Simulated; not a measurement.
# K2Al2Ge2O8, LDA: a self-consistent calculation at fixed positions

Program: an electronic-structure code (development build), plane waves with its own PAW datasets. The cell is a known structure type with other elements put in, at an estimated volume. It was generated, and needn't be a real material.

## Input

Lengths are in Å, energies in eV and positions fractional. Keys for the starting density, mixing and convergence are left out.

```yaml
crystal:
  lattice:
    - [5.200863, 0.0, 0.0]
    - [-2.600431, 4.504082, 0.0]
    - [0.0, 0.0, 8.760143]
  atoms:
    - { symbol: K, position: [0.0, 0.0, 0.2435] }
    - { symbol: K, position: [0.0, 0.0, 0.7435] }
    - { symbol: Al, position: [0.33333, 0.66667, 0.0486] }
    - { symbol: Al, position: [0.66666, 0.33333, 0.5486] }
    - { symbol: Ge, position: [0.33333, 0.66667, 0.43] }
    - { symbol: Ge, position: [0.66666, 0.33333, 0.93] }
    - { symbol: O, position: [0.3831, 0.9864, 0.4895] }
    - { symbol: O, position: [0.3967, 0.3831, 0.9895] }
    - { symbol: O, position: [0.0136, 0.3967, 0.4895] }
    - { symbol: O, position: [0.6169, 0.0136, 0.9895] }
    - { symbol: O, position: [0.6033, 0.6169, 0.4895] }
    - { symbol: O, position: [0.9864, 0.6033, 0.9895] }
    - { symbol: O, position: [0.33333, 0.66667, 0.25] }
    - { symbol: O, position: [0.66666, 0.33333, 0.75] }
kpoints:
  mp_grid: { grid: [4, 4, 2], shift: [0.0, 0.0, 0.0] }
magnetization:
  spin_polarized: false
scf:
  occupations: { method: fermi_dirac }
  lower_state_search: "off"
hamiltonian:
  pseudopotentials: { kind: paw }
  xc: lda
basis:
  ecutwfc: 420
```

## Result

- Free energy: -16901.7497 eV per cell, -1207.2678 eV per atom (its zero depends on the PAW datasets)
- Energy extrapolated to zero smearing: -16901.7497 eV per cell
- Valence electrons: 100
- k-points at the start of the run: 8
- Spin: not polarised

Electrons near each atom are the smooth valence density's integral over a sphere (radii in Å: K 1.40, Al 1.40, Ge 1.40, O 0.95). The spheres may overlap, only waves up to 11 Å⁻¹ are summed, and the values aren't ionic charges.

| Atom | Electrons |
|---|---|
| K 1 | 7.80 |
| K 2 | 7.80 |
| Al 3 | 4.52 |
| Al 4 | 4.52 |
| Ge 5 | 17.05 |
| Ge 6 | 17.05 |
| O 7 | 5.92 |
| O 8 | 5.92 |
| O 9 | 5.92 |
| O 10 | 5.92 |
| O 11 | 5.92 |
| O 12 | 5.92 |
| O 13 | 5.99 |
| O 14 | 5.99 |

Long-wave Fourier components of the smooth valence density, as its integral over the cell times exp(-iG·r), in electrons:

| h k l | d, Å | Re | Im |
|---|---|---|---|
| 0 1 0 | 4.504 | -10.5 | 0.00 |
| 1 0 0 | 4.504 | -10.5 | 0.00 |
| 1 -1 0 | 4.504 | -10.5 | 0.00 |
| 0 0 2 | 4.380 | 24.5 | 19.0 |
| 0 1 1 | 4.006 | 17.7 | -16.8 |
| 0 1 -1 | 4.006 | -17.7 | -16.8 |
| 1 0 1 | 4.006 | -17.7 | 16.8 |
| 1 0 -1 | 4.006 | 17.7 | 16.8 |
| 1 -1 1 | 4.006 | 17.7 | -16.8 |
| 1 -1 -1 | 4.006 | -17.7 | -16.8 |
| 0 1 2 | 3.140 | -17.4 | -8.69 |
| 0 1 -2 | 3.140 | -17.4 | 8.69 |
| 1 0 2 | 3.140 | -17.4 | -8.69 |
| 1 0 -2 | 3.140 | -17.4 | 8.69 |

This state isn't known to be the ground state.
